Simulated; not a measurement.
# Cr2Mn4, HSE06: a self-consistent calculation at fixed positions

Program: an electronic-structure code (development build), plane waves with its own PAW datasets. The cell is a known structure type with other elements put in, at an estimated volume. It was generated, and needn't be a real material.

## Input

Lengths are in Å, energies in eV and positions fractional. Keys for the starting density, mixing and convergence are left out.

```yaml
crystal:
  lattice:
    - [0.0, 3.224396, 3.224396]
    - [3.224396, 0.0, 3.224396]
    - [3.224396, 3.224396, 0.0]
  atoms:
    - { symbol: Cr, position: [0.0, 0.0, 0.0] }
    - { symbol: Cr, position: [0.25, 0.25, 0.25] }
    - { symbol: Mn, position: [0.625, 0.625, 0.625] }
    - { symbol: Mn, position: [0.125, 0.625, 0.625] }
    - { symbol: Mn, position: [0.625, 0.625, 0.125] }
    - { symbol: Mn, position: [0.625, 0.125, 0.625] }
kpoints:
  mp_grid: { grid: [3, 3, 3], shift: [0, 0, 0] }
magnetization:
  spin_polarized: false
scf:
  occupations: { method: fermi_dirac }
hamiltonian:
  pseudopotentials: { kind: paw }
  xc: hse06
basis:
  ecutwfc: 420
```

## Result

The hybrid ran on the mesh above. Its free energy and density were then corrected to a 5×5×5 mesh, by adding the change that a PBE run showed between the two meshes.

- Free energy: -22334.0870 eV per cell, -3722.3478 eV per atom (its zero depends on the PAW datasets)
- Valence electrons: 88
- k-points at the start of the run: 4
- Spin: not polarised

Electrons near each atom are the smooth valence density's integral over a sphere (radii in Å: Cr 1.40, Mn 1.40). The spheres may overlap, only waves up to 11 Å⁻¹ are summed, and the values aren't ionic charges.

| Atom | Electrons |
|---|---|
| Cr 1 | 13.59 |
| Cr 2 | 13.59 |
| Mn 3 | 15.58 |
| Mn 4 | 15.58 |
| Mn 5 | 15.58 |
| Mn 6 | 15.58 |

Long-wave Fourier components of the smooth valence density, as its integral over the cell times exp(-iG·r), in electrons:

| h k l | d, Å | Re | Im |
|---|---|---|---|
| 0 0 1 | 3.723 | -5.92 | 5.92 |
| 0 1 0 | 3.723 | -5.92 | 5.92 |
| 1 0 0 | 3.723 | -5.92 | 5.92 |
| 1 1 1 | 3.723 | -5.92 | -5.92 |
| 1 2 1 | 2.280 | 14.9 | 0.00 |
| 2 1 1 | 2.280 | 14.9 | 0.00 |
| 0 1 -1 | 2.280 | 14.9 | 0.00 |
| 1 0 -1 | 2.280 | 14.9 | 0.00 |
| 1 1 2 | 2.280 | 14.9 | 0.00 |
| 1 -1 0 | 2.280 | 14.9 | 0.00 |
| 0 1 2 | 1.944 | 16.4 | 16.4 |
| 0 2 1 | 1.944 | 16.4 | 16.4 |
| 1 0 2 | 1.944 | 16.4 | 16.4 |
| 1 1 -1 | 1.944 | 16.4 | -16.4 |

This state isn't known to be the ground state.
